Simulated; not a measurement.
# B22As11, PBE: a self-consistent calculation at fixed positions

Program: an electronic-structure code (development build), plane waves with its own PAW datasets. The cell is a slab in vacuum. It was generated, and needn't be a real material.

## Input

Lengths are in Å, energies in eV and positions fractional. Keys for the starting density, mixing and convergence are left out.

```yaml
crystal:
  lattice:
    - [3.09146, 0.0, 0.0]
    - [1.524621, -2.698774, 0.0]
    - [0.0, 0.0, 54.09853]
  atoms:
    - { symbol: B, position: [0.314461, 0.327294, 0.016697] }
    - { symbol: B, position: [0.365519, 0.326821, 0.090602] }
    - { symbol: B, position: [0.348574, 0.321113, 0.162751] }
    - { symbol: B, position: [0.374986, 0.3209, 0.23341] }
    - { symbol: B, position: [0.385571, 0.290571, 0.30523] }
    - { symbol: B, position: [0.436206, 0.273786, 0.375179] }
    - { symbol: B, position: [0.436914, 0.309238, 0.450192] }
    - { symbol: B, position: [0.393382, 0.297875, 0.51922] }
    - { symbol: B, position: [0.447332, 0.270523, 0.590973] }
    - { symbol: B, position: [0.439474, 0.275406, 0.662371] }
    - { symbol: B, position: [0.48219, 0.265449, 0.735851] }
    - { symbol: B, position: [0.644316, 0.637742, 0.018505] }
    - { symbol: B, position: [0.677277, 0.65283, 0.08912] }
    - { symbol: B, position: [0.723357, 0.649304, 0.161883] }
    - { symbol: B, position: [0.694726, 0.665645, 0.232703] }
    - { symbol: B, position: [0.704951, 0.654792, 0.303219] }
    - { symbol: B, position: [0.735645, 0.620981, 0.377215] }
    - { symbol: B, position: [0.747844, 0.664399, 0.447842] }
    - { symbol: B, position: [0.753863, 0.619266, 0.519056] }
    - { symbol: B, position: [0.782507, 0.609919, 0.591214] }
    - { symbol: B, position: [0.76855, 0.61489, 0.663337] }
    - { symbol: B, position: [0.802711, 0.608531, 0.735581] }
    - { symbol: As, position: [0.000603, 0.994262, 0.054742] }
    - { symbol: As, position: [0.995067, 0.0212, 0.125669] }
    - { symbol: As, position: [0.009056, 0.997485, 0.197368] }
    - { symbol: As, position: [0.049054, 0.985972, 0.269744] }
    - { symbol: As, position: [0.080929, 0.959578, 0.341499] }
    - { symbol: As, position: [0.067896, 0.935396, 0.41064] }
    - { symbol: As, position: [0.099055, 0.967317, 0.483329] }
    - { symbol: As, position: [0.069488, 0.976362, 0.556505] }
    - { symbol: As, position: [0.109108, 0.918069, 0.627094] }
    - { symbol: As, position: [0.14052, 0.922997, 0.698164] }
    - { symbol: As, position: [0.129629, 0.95176, 0.770936] }
kpoints:
  mp_grid: { grid: [7, 7, 1], shift: [0.0, 0.0, 0.0] }
magnetization:
  spin_polarized: false
scf:
  occupations: { method: methfessel_paxton, width: 0.1281 }
  lower_state_search: "off"
hamiltonian:
  pseudopotentials: { kind: paw }
  xc: pbe
basis:
  ecutwfc: 420
```

## Result

- Free energy: -56822.7229 eV per cell, -1721.9007 eV per atom (its zero depends on the PAW datasets)
- Energy extrapolated to zero smearing: -56822.7215 eV per cell
- Valence electrons: 231
- k-points at the start of the run: 25
- Spin: not polarised

Electrons near each atom are the smooth valence density's integral over a sphere (radii in Å: B 1.15, As 1.40). The spheres may overlap, only waves up to 11 Å⁻¹ are summed, and the values aren't ionic charges.

| Atom | Electrons |
|---|---|
| B 1 | 2.88 |
| B 2 | 3.05 |
| B 3 | 3.06 |
| B 4 | 3.03 |
| B 5 | 3.03 |
| B 6 | 3.07 |
| B 7 | 3.04 |
| B 8 | 3.03 |
| B 9 | 3.06 |
| B 10 | 3.04 |
| B 11 | 3.01 |
| B 12 | 2.92 |
| B 13 | 3.05 |
| B 14 | 3.05 |
| B 15 | 3.04 |
| B 16 | 3.05 |
| B 17 | 3.07 |
| B 18 | 3.02 |
| B 19 | 3.03 |
| B 20 | 3.06 |
| B 21 | 3.05 |
| B 22 | 3.01 |
| As 23 | 13.85 |
| As 24 | 13.85 |
| As 25 | 13.88 |
| As 26 | 13.87 |
| As 27 | 13.87 |
| As 28 | 13.86 |
| As 29 | 13.89 |
| As 30 | 13.85 |
| As 31 | 13.86 |
| As 32 | 13.83 |
| As 33 | 13.73 |

Long-wave Fourier components of the smooth valence density, as its integral over the cell times exp(-iG·r), in electrons:

| h k l | d, Å | Re | Im |
|---|---|---|---|
| 0 0 1 | 54.099 | -47.2 | -33.5 |
| 0 0 2 | 27.049 | -15.5 | -42.7 |
| 0 0 3 | 18.033 | 8.12 | -27.6 |
| 0 0 4 | 13.525 | 7.11 | -7.46 |
| 0 0 5 | 10.820 | -2.69 | 0.67 |
| 0 0 6 | 9.016 | -11.0 | -5.73 |
| 0 0 7 | 7.728 | -8.19 | -12.6 |
| 0 0 8 | 6.762 | 1.36 | -10.7 |
| 0 0 9 | 6.011 | 1.53 | -4.24 |
| 0 0 10 | 5.410 | -2.90 | 6.86 |
| 0 0 11 | 4.918 | -12.5 | -3.88 |
| 0 0 12 | 4.508 | -17.4 | -9.47 |
| 0 0 13 | 4.161 | -12.5 | -20.7 |
| 0 0 14 | 3.864 | 12.6 | 83.1 |

This state isn't known to be the ground state.
